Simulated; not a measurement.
# Cs6B2P4, PBE: a self-consistent calculation at fixed positions

Program: an electronic-structure code (development build), plane waves with its own PAW datasets. The cell is a slab in vacuum. It was generated, and needn't be a real material.

## Input

Lengths are in Å, energies in eV and positions fractional. Keys for the starting density, mixing and convergence are left out.

```yaml
crystal:
  lattice:
    - [6.929269, 0.0, 0.0]
    - [3.048709, 9.723212, 0.0]
    - [0.0, 0.0, 19.129693]
  atoms:
    - { symbol: Cs, position: [0.649051, 0.798279, 0.43613346] }
    - { symbol: Cs, position: [0.300528, 0.34409, 0.55673319] }
    - { symbol: Cs, position: [0.246781, 0.537222, 0.38289104] }
    - { symbol: Cs, position: [0.80919, 0.08306, 0.58479335] }
    - { symbol: Cs, position: [0.689987, 0.597879, 0.61768248] }
    - { symbol: Cs, position: [0.137486, 0.062216, 0.41465094] }
    - { symbol: B, position: [0.244059, 0.856198, 0.57522911] }
    - { symbol: B, position: [0.700612, 0.279896, 0.42283855] }
    - { symbol: P, position: [0.12665, 0.728975, 0.5313785] }
    - { symbol: P, position: [0.34187, 0.955437, 0.6118208] }
    - { symbol: P, position: [0.804704, 0.401567, 0.46425172] }
    - { symbol: P, position: [0.584836, 0.169169, 0.38231752] }
kpoints:
  mp_grid: { grid: [3, 2, 1], shift: [0.0, 0.5, 0.0] }
magnetization:
  spin_polarized: false
scf:
  occupations: { method: fermi_dirac }
hamiltonian:
  pseudopotentials: { kind: paw }
  xc: pbe
basis:
  ecutwfc: 420
```

## Result

- Free energy: -37361.4567 eV per cell, -3113.4547 eV per atom (its zero depends on the PAW datasets)
- Energy extrapolated to zero smearing: -37361.4537 eV per cell
- Valence electrons: 80
- k-points at the start of the run: 3
- Spin: not polarised

Electrons near each atom are the smooth valence density's integral over a sphere (radii in Å: Cs 1.40, B 1.15, P 1.39). The spheres may overlap, only waves up to 11 Å⁻¹ are summed, and the values aren't ionic charges.

| Atom | Electrons |
|---|---|
| Cs 1 | 6.68 |
| Cs 2 | 6.68 |
| Cs 3 | 6.68 |
| Cs 4 | 6.69 |
| Cs 5 | 6.68 |
| Cs 6 | 6.69 |
| B 7 | 3.29 |
| B 8 | 3.08 |
| P 9 | 4.48 |
| P 10 | 4.97 |
| P 11 | 4.62 |
| P 12 | 4.65 |

Long-wave Fourier components of the smooth valence density, as the integral over the cell of the density times exp(-iG·r), in electrons:

| h k l | d, Å | Re | Im |
|---|---|---|---|
| 0 0 1 | 19.130 | -66.5 | -0.70 |
| 0 1 0 | 9.723 | 1.78 | -1.09 |
| 0 0 2 | 9.565 | 33.9 | 0.87 |
| 0 1 1 | 8.668 | -5.62 | 2.42 |
| 0 1 -1 | 8.668 | 2.37 | -0.39 |
| 0 1 2 | 6.819 | 5.82 | -2.53 |
| 0 1 -2 | 6.819 | -3.95 | 1.06 |
| 1 0 0 | 6.612 | -3.95 | -0.90 |
| 1 1 0 | 6.436 | 3.97 | -0.69 |
| 0 0 3 | 6.377 | -0.22 | -0.45 |
| 1 0 1 | 6.249 | -0.15 | 0.48 |
| 1 0 -1 | 6.249 | 4.59 | 0.92 |
| 1 1 1 | 6.100 | 2.07 | 0.27 |
| 1 1 -1 | 6.100 | -8.85 | 0.81 |

This state isn't known to be the ground state.
